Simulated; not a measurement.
# Tl2CdGeSe4, a composed functional: a self-consistent calculation at fixed positions

Program: an electronic-structure code (development build), plane waves with its own PAW datasets. The cell is a slab in vacuum. It was generated, and needn't be a real material.

## Input

Lengths are in Å, energies in eV and positions fractional. Keys for the starting density, mixing and convergence are left out.

```yaml
crystal:
  lattice:
    - [6.756607, 0.0, 0.0]
    - [-1.754775, -6.513073, 0.0]
    - [0.0, 0.0, 17.465177]
  atoms:
    - { symbol: Tl, position: [0.199492, 0.808109, 0.219888] }
    - { symbol: Tl, position: [0.402039, 0.594428, 0.06722] }
    - { symbol: Cd, position: [0.688963, 0.290246, 0.22416] }
    - { symbol: Ge, position: [0.901558, 0.111602, 0.061209] }
    - { symbol: Se, position: [0.287842, 0.08768, 0.048041] }
    - { symbol: Se, position: [0.887547, 0.481646, 0.081209] }
    - { symbol: Se, position: [0.31029, 0.340237, 0.244173] }
    - { symbol: Se, position: [0.742728, 0.91482, 0.185844] }
kpoints:
  mp_grid: { grid: [3, 3, 1], shift: [0.5, 0.5, 0.0] }
magnetization:
  spin_polarized: false
scf:
  occupations: { method: fermi_dirac }
  lower_state_search: "off"
hamiltonian:
  pseudopotentials: { kind: paw }
  xc: { exchange: { rpw86: 0.69, slater: 0.31 }, correlation: lda }
basis:
  ecutwfc: 420
```

## Result

- Free energy: -57518.8015 eV per cell, -7189.8502 eV per atom (its zero depends on the PAW datasets)
- Energy extrapolated to zero smearing: -57518.6722 eV per cell
- Valence electrons: 124
- k-points at the start of the run: 5
- Spin: not polarised

Electrons near each atom are the smooth valence density's integral over a sphere (radii in Å: Tl 1.40, Cd 1.40, Ge 1.40, Se 1.40). The spheres may overlap, only waves up to 11 Å⁻¹ are summed, and the values aren't ionic charges.

| Atom | Electrons |
|---|---|
| Tl 1 | 11.11 |
| Tl 2 | 11.12 |
| Cd 3 | 18.58 |
| Ge 4 | 12.59 |
| Se 5 | 14.76 |
| Se 6 | 14.87 |
| Se 7 | 14.76 |
| Se 8 | 14.88 |

Long-wave Fourier components of the smooth valence density, as its integral over the cell times exp(-iG·r), in electrons:

| h k l | d, Å | Re | Im |
|---|---|---|---|
| 0 0 1 | 17.465 | 65.6 | -85.0 |
| 0 0 2 | 8.733 | -16.8 | -62.1 |
| 1 0 0 | 6.524 | -0.54 | 3.34 |
| 0 1 0 | 6.513 | 2.55 | -23.4 |
| 1 0 1 | 6.112 | 13.3 | 6.42 |
| 1 0 -1 | 6.112 | 0.26 | -3.08 |
| 0 1 1 | 6.103 | -11.7 | -8.62 |
| 0 1 -1 | 6.103 | 20.6 | -9.43 |
| 0 0 3 | 5.822 | -11.4 | -3.10 |
| 1 -1 0 | 5.359 | -2.04 | -1.64 |
| 1 0 2 | 5.226 | 24.2 | -14.1 |
| 1 0 -2 | 5.226 | 2.00 | -2.06 |
| 0 1 2 | 5.221 | -0.78 | 2.09 |
| 0 1 -2 | 5.221 | 7.43 | 8.15 |

This state isn't known to be the ground state.
